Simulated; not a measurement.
# InNSc3, a composed functional: a self-consistent calculation at fixed positions

Program: an electronic-structure code (development build), plane waves with its own PAW datasets. The cell matches entry 1533894 of the Crystallography Open Database, at 1.001 times its volume per atom.

## Input

Lengths are in Å, energies in eV and positions fractional. Keys for the starting density, mixing and convergence are left out.

```yaml
crystal:
  lattice:
    - [4.44961, 0.0, 0.0]
    - [0.0, 4.44961, 0.0]
    - [0.0, 0.0, 4.44961]
  atoms:
    - { symbol: In, position: [0.0, 0.0, 0.0] }
    - { symbol: "N", position: [0.5, 0.5, 0.5] }
    - { symbol: Sc, position: [0.5, 0.5, 0.0] }
    - { symbol: Sc, position: [0.0, 0.5, 0.5] }
    - { symbol: Sc, position: [0.5, 0.0, 0.5] }
kpoints:
  mp_grid: { grid: [3, 3, 3], shift: [0, 0, 0] }
magnetization:
  spin_polarized: false
scf:
  occupations: { method: gaussian, width: 0.0842 }
hamiltonian:
  pseudopotentials: { kind: paw }
  xc:
    exchange: pbe
    correlation: pbe
    exx: { coeff: 0.339, omega: 0.23 }
basis:
  ecutwfc: 420
```

## Result

The hybrid ran on the mesh above. Its free energy and density were then corrected to a 4×4×4 mesh, by adding the change that a PBE run showed between the two meshes.

- Free energy: -12401.1544 eV per cell, -2480.2309 eV per atom (its zero depends on the PAW datasets)
- Valence electrons: 51
- k-points at the start of the run: 4
- Spin: not polarised

Electrons near each atom are the smooth valence density's integral over a sphere (radii in Å: In 1.40, N 1.02, Sc 1.40). The spheres may overlap, only waves up to 11 Å⁻¹ are summed, and the values aren't ionic charges.

| Atom | Electrons |
|---|---|
| In 1 | 11.67 |
| N 2 | 4.97 |
| Sc 3 | 9.63 |
| Sc 4 | 9.63 |
| Sc 5 | 9.63 |

Long-wave Fourier components of the smooth valence density, as its integral over the cell times exp(-iG·r), in electrons:

| h k l | d, Å | Re | Im |
|---|---|---|---|
| 0 0 1 | 4.450 | -2.47 | 0.00 |
| 0 1 0 | 4.450 | -2.47 | 0.00 |
| 1 0 0 | 4.450 | -2.47 | 0.00 |
| 0 1 1 | 3.146 | 5.02 | 0.00 |
| 0 1 -1 | 3.146 | 5.02 | 0.00 |
| 1 0 1 | 3.146 | 5.02 | 0.00 |
| 1 0 -1 | 3.146 | 5.02 | 0.00 |
| 1 1 0 | 3.146 | 5.02 | 0.00 |
| 1 -1 0 | 3.146 | 5.02 | 0.00 |
| 1 1 1 | 2.569 | 19.7 | 0.00 |
| 1 1 -1 | 2.569 | 19.7 | 0.00 |
| 1 -1 1 | 2.569 | 19.7 | 0.00 |
| 1 -1 -1 | 2.569 | 19.7 | 0.00 |
| 0 0 2 | 2.225 | 21.9 | 0.00 |

This state isn't known to be the ground state.
